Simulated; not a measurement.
# CsH, r2SCAN: a self-consistent calculation at fixed positions

Program: an electronic-structure code (development build), plane waves with its own PAW datasets. The cell is strained, with displaced atoms. It was generated, and needn't be a real material.

## Input

Lengths are in Å, energies in eV and positions fractional. Keys for the starting density, mixing and convergence are left out.

```yaml
crystal:
  lattice:
    - [-0.0387, 3.014544, 2.894475]
    - [3.126612, -0.158293, 3.014067]
    - [3.106163, 3.113688, -0.137844]
  atoms:
    - { symbol: Cs, position: [0.97812, 0.035148, 0.001177] }
    - { symbol: H, position: [0.500633, 0.510889, 0.501552] }
kpoints:
  mp_grid: { grid: [5, 5, 5], shift: [0.0, 0.5, 0.0] }
magnetization:
  spin_polarized: false
scf:
  occupations: { method: fermi_dirac }
  lower_state_search: "off"
hamiltonian:
  pseudopotentials: { kind: paw }
  xc: r2scan
basis:
  ecutwfc: 500
```

## Result

- Free energy: -5702.3597 eV per cell, -2851.1799 eV per atom (its zero depends on the PAW datasets)
- Energy extrapolated to zero smearing: -5702.3597 eV per cell
- Valence electrons: 10
- k-points at the start of the run: 63
- Spin: not polarised

Electrons near each atom are the smooth valence density's integral over a sphere (radii in Å: Cs 1.40, H 0.66). The spheres may overlap, only waves up to 11 Å⁻¹ are summed, and the values aren't ionic charges.

| Atom | Electrons |
|---|---|
| Cs 1 | 6.69 |
| H 2 | 0.61 |

Long-wave Fourier components of the smooth valence density, as its integral over the cell times exp(-iG·r), in electrons:

| h k l | d, Å | Re | Im |
|---|---|---|---|
| 0 1 0 | 3.692 | 3.10 | -0.85 |
| 0 0 1 | 3.662 | 3.16 | -0.02 |
| 1 0 0 | 3.504 | 2.91 | 0.54 |
| 1 1 1 | 3.447 | 2.85 | -0.27 |
| 0 1 1 | 3.135 | 4.12 | -0.82 |
| 1 0 1 | 3.135 | 4.17 | 0.41 |
| 1 1 0 | 3.015 | 3.92 | -0.32 |
| 0 1 -1 | 2.270 | 1.82 | -0.30 |
| 1 -1 0 | 2.238 | 1.66 | 0.45 |
| 1 1 2 | 2.196 | 1.60 | -0.15 |
| 1 0 -1 | 2.181 | 1.56 | 0.15 |
| 1 2 1 | 2.166 | 1.47 | -0.39 |
| 2 1 1 | 2.088 | 1.29 | 0.00 |
| 1 -1 1 | 1.938 | 0.03 | 0.14 |

This state isn't known to be the ground state.
